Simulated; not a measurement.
# Cs2MoBr6Na, Hartree-Fock: a self-consistent calculation at fixed positions

Program: an electronic-structure code (development build), plane waves with its own PAW datasets. The cell is a known structure type with other elements put in, at an estimated volume. It was generated, and needn't be a real material.

## Input

Lengths are in Å, energies in eV and positions fractional. Keys for the starting density, mixing and convergence are left out.

```yaml
crystal:
  lattice:
    - [0.0, 5.427305, 5.427305]
    - [5.427305, 0.0, 5.427305]
    - [5.427305, 5.427305, 0.0]
  atoms:
    - { symbol: Cs, position: [0.75, 0.75, 0.75] }
    - { symbol: Cs, position: [0.25, 0.25, 0.25] }
    - { symbol: Mo, position: [0.5, 0.5, 0.5] }
    - { symbol: Br, position: [0.26496, 0.73504, 0.73504] }
    - { symbol: Br, position: [0.73504, 0.26496, 0.73504] }
    - { symbol: Br, position: [0.73504, 0.26496, 0.26496] }
    - { symbol: Br, position: [0.26496, 0.73504, 0.26496] }
    - { symbol: Br, position: [0.73504, 0.73504, 0.26496] }
    - { symbol: Br, position: [0.26496, 0.26496, 0.73504] }
    - { symbol: Na, position: [0.0, 0.0, 0.0] }
kpoints:
  mp_grid: { grid: [2, 2, 2], shift: [0, 0, 0] }
magnetization:
  spin_polarized: false
scf:
  occupations: { method: fermi_dirac }
hamiltonian:
  pseudopotentials: { kind: paw }
  xc: hf
basis:
  ecutwfc: 420
```

## Result

The hybrid ran on the mesh above. Its free energy and density were then corrected to a 3×3×3 mesh, by adding the change that a PBE run showed between the two meshes.

- Free energy: -34064.7876 eV per cell, -3406.4788 eV per atom (its zero depends on the PAW datasets)
- Valence electrons: 83
- k-points at the start of the run: 3
- Spin: not polarised

Electrons near each atom are the smooth valence density's integral over a sphere (radii in Å: Cs 1.40, Mo 1.40, Br 1.40, Na 1.40). The spheres may overlap, only waves up to 11 Å⁻¹ are summed, and the values aren't ionic charges.

| Atom | Electrons |
|---|---|
| Cs 1 | 6.66 |
| Cs 2 | 6.66 |
| Mo 3 | 12.27 |
| Br 4 | 6.22 |
| Br 5 | 6.22 |
| Br 6 | 6.22 |
| Br 7 | 6.22 |
| Br 8 | 6.22 |
| Br 9 | 6.22 |
| Na 10 | 8.23 |

Long-wave Fourier components of the smooth valence density, as its integral over the cell times exp(-iG·r), in electrons:

| h k l | d, Å | Re | Im |
|---|---|---|---|
| 0 1 0 | 6.267 | -6.94 | 0.00 |
| 1 0 0 | 6.267 | -6.94 | 0.00 |
| 1 1 1 | 6.267 | -6.94 | 0.00 |
| 0 0 1 | 6.267 | -6.94 | 0.00 |
| 0 1 1 | 5.427 | 17.8 | 0.00 |
| 1 0 1 | 5.427 | 17.8 | 0.00 |
| 1 1 0 | 5.427 | 17.8 | 0.00 |
| 1 2 1 | 3.838 | 17.2 | 0.00 |
| 1 -1 0 | 3.838 | 17.2 | 0.00 |
| 2 1 1 | 3.838 | 17.2 | 0.00 |
| 1 1 2 | 3.838 | 17.2 | 0.00 |
| 0 1 -1 | 3.838 | 17.2 | 0.00 |
| 1 0 -1 | 3.838 | 17.2 | 0.00 |
| 0 2 1 | 3.273 | -0.69 | 0.00 |

This state isn't known to be the ground state.
